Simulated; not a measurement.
# Ag3BF3, a composed functional: a self-consistent calculation at fixed positions

Program: an electronic-structure code (development build), plane waves with its own PAW datasets. The cell is a known structure type with other elements put in, at an estimated volume. It was generated, and needn't be a real material.

## Input

Lengths are in Å, energies in eV and positions fractional. Keys for the starting density, mixing and convergence are left out.

```yaml
crystal:
  lattice:
    - [5.119173, 2.955557, 1.168704]
    - [-5.119173, 2.955557, 1.168704]
    - [0.0, -5.911113, 1.168704]
  atoms:
    - { symbol: Ag, position: [0.5005, 0.4995, 0.0] }
    - { symbol: Ag, position: [0.0, 0.5005, 0.4995] }
    - { symbol: Ag, position: [0.4995, 0.0, 0.5005] }
    - { symbol: B, position: [0.0, 0.0, 0.0] }
    - { symbol: F, position: [0.862, 0.138, 0.0] }
    - { symbol: F, position: [0.0, 0.862, 0.138] }
    - { symbol: F, position: [0.138, 0.0, 0.862] }
kpoints:
  mp_grid: { grid: [6, 6, 6], shift: [0.5, 0.5, 0.5] }
magnetization:
  spin_polarized: false
scf:
  occupations: { method: fermi_dirac, width: 0.1154 }
  lower_state_search: "off"
hamiltonian:
  pseudopotentials: { kind: paw }
  xc: { exchange: { rpbe: 0.33, pbe: 0.67 }, correlation: lda }
total_charge: 1
basis:
  ecutwfc: 420
```

## Result

- Free energy: -25561.1699 eV per cell, -3651.5957 eV per atom (its zero depends on the PAW datasets)
- Energy extrapolated to zero smearing: -25561.1408 eV per cell
- Valence electrons: 80
- k-points at the start of the run: 28
- Spin: not polarised

Electrons near each atom are the smooth valence density's integral over a sphere (radii in Å: Ag 1.40, B 1.15, F 0.96). The spheres may overlap, only waves up to 11 Å⁻¹ are summed, and the values aren't ionic charges.

| Atom | Electrons |
|---|---|
| Ag 1 | 17.89 |
| Ag 2 | 17.89 |
| Ag 3 | 17.89 |
| B 4 | 4.70 |
| F 5 | 6.81 |
| F 6 | 6.81 |
| F 7 | 6.81 |

Long-wave Fourier components of the smooth valence density, as its integral over the cell times exp(-iG·r), in electrons:

| h k l | d, Å | Re | Im |
|---|---|---|---|
| 0 1 -1 | 5.119 | -7.20 | -3.55 |
| 1 0 -1 | 5.119 | -7.20 | 3.55 |
| 1 -1 0 | 5.119 | -7.20 | -3.55 |
| 0 1 0 | 3.260 | 0.69 | 0.00 |
| 1 0 0 | 3.260 | 0.69 | 0.00 |
| 0 0 1 | 3.260 | 0.69 | 0.00 |
| 1 1 -2 | 2.956 | -15.4 | 0.00 |
| 1 -2 1 | 2.956 | -15.4 | 0.00 |
| 2 -1 -1 | 2.956 | -15.4 | 0.00 |
| 1 1 -1 | 2.750 | 40.1 | 0.00 |
| 1 -1 1 | 2.750 | 40.1 | 0.00 |
| 1 -1 -1 | 2.750 | 40.1 | 0.00 |
| 0 2 -2 | 2.560 | 27.9 | -11.2 |
| 2 0 -2 | 2.560 | 27.9 | 11.2 |

This state isn't known to be the ground state.
